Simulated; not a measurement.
# B3LiCa4N6, RPBE: a self-consistent calculation at fixed positions

Program: an electronic-structure code (development build), plane waves with its own PAW datasets. The cell matches entry 8103446 of the Crystallography Open Database, at 0.964 times its volume per atom.

## Input

Lengths are in Å, energies in eV and positions fractional. Keys for the starting density, mixing and convergence are left out.

```yaml
crystal:
  lattice:
    - [-3.51436226, 3.51436226, 3.51436226]
    - [3.51436226, -3.51436226, 3.51436226]
    - [3.51436226, 3.51436226, -3.51436226]
  atoms:
    - { symbol: B, position: [0.0, 0.5, 0.5] }
    - { symbol: B, position: [0.5, 0.0, 0.5] }
    - { symbol: B, position: [0.5, 0.5, 0.0] }
    - { symbol: Li, position: [0.0, 0.0, 0.0] }
    - { symbol: Ca, position: [0.5, 0.5, 0.5] }
    - { symbol: Ca, position: [0.5, 0.0, 0.0] }
    - { symbol: Ca, position: [0.0, 0.0, 0.5] }
    - { symbol: Ca, position: [0.0, 0.5, 0.0] }
    - { symbol: "N", position: [0.0, 0.313, 0.313] }
    - { symbol: "N", position: [0.313, 0.0, 0.313] }
    - { symbol: "N", position: [0.0, 0.687, 0.687] }
    - { symbol: "N", position: [0.687, 0.0, 0.687] }
    - { symbol: "N", position: [0.313, 0.313, 0.0] }
    - { symbol: "N", position: [0.687, 0.687, 0.0] }
kpoints:
  mp_grid: { grid: [4, 4, 4], shift: [0.0, 0.0, 0.0] }
magnetization:
  spin_polarized: false
scf:
  occupations: { method: cold, width: 0.0155 }
  lower_state_search: "off"
hamiltonian:
  pseudopotentials: { kind: paw }
  xc: rpbe
basis:
  ecutwfc: 420
```

## Result

- Free energy: -10289.8127 eV per cell, -734.9866 eV per atom (its zero depends on the PAW datasets)
- Energy extrapolated to zero smearing: -10289.8127 eV per cell
- Valence electrons: 82
- k-points at the start of the run: 8
- Spin: not polarised

Electrons near each atom are the smooth valence density's integral over a sphere (radii in Å: B 1.15, Li 1.40, Ca 1.40, N 1.02). The spheres may overlap, only waves up to 11 Å⁻¹ are summed, and the values aren't ionic charges.

| Atom | Electrons |
|---|---|
| B 1 | 4.67 |
| B 2 | 4.67 |
| B 3 | 4.67 |
| Li 4 | 3.24 |
| Ca 5 | 8.55 |
| Ca 6 | 8.55 |
| Ca 7 | 8.55 |
| Ca 8 | 8.55 |
| N 9 | 5.17 |
| N 10 | 5.17 |
| N 11 | 5.17 |
| N 12 | 5.17 |
| N 13 | 5.17 |
| N 14 | 5.17 |

Long-wave Fourier components of the smooth valence density, as its integral over the cell times exp(-iG·r), in electrons:

| h k l | d, Å | Re | Im |
|---|---|---|---|
| 0 0 1 | 4.970 | 2.41 | 0.00 |
| 0 1 0 | 4.970 | 2.41 | 0.00 |
| 0 1 -1 | 4.970 | 2.41 | 0.00 |
| 1 0 0 | 4.970 | 2.41 | 0.00 |
| 1 0 -1 | 4.970 | 2.41 | 0.00 |
| 1 -1 0 | 4.970 | 2.41 | 0.00 |
| 1 1 -1 | 3.514 | -8.34 | 0.00 |
| 1 -1 1 | 3.514 | -8.34 | 0.00 |
| 1 -1 -1 | 3.514 | -8.34 | 0.00 |
| 0 1 1 | 2.869 | -9.56 | 0.00 |
| 0 1 -2 | 2.869 | -9.56 | 0.00 |
| 0 2 -1 | 2.869 | -9.56 | 0.00 |
| 1 0 1 | 2.869 | -9.56 | 0.00 |
| 1 0 -2 | 2.869 | -9.56 | 0.00 |

This state isn't known to be the ground state.
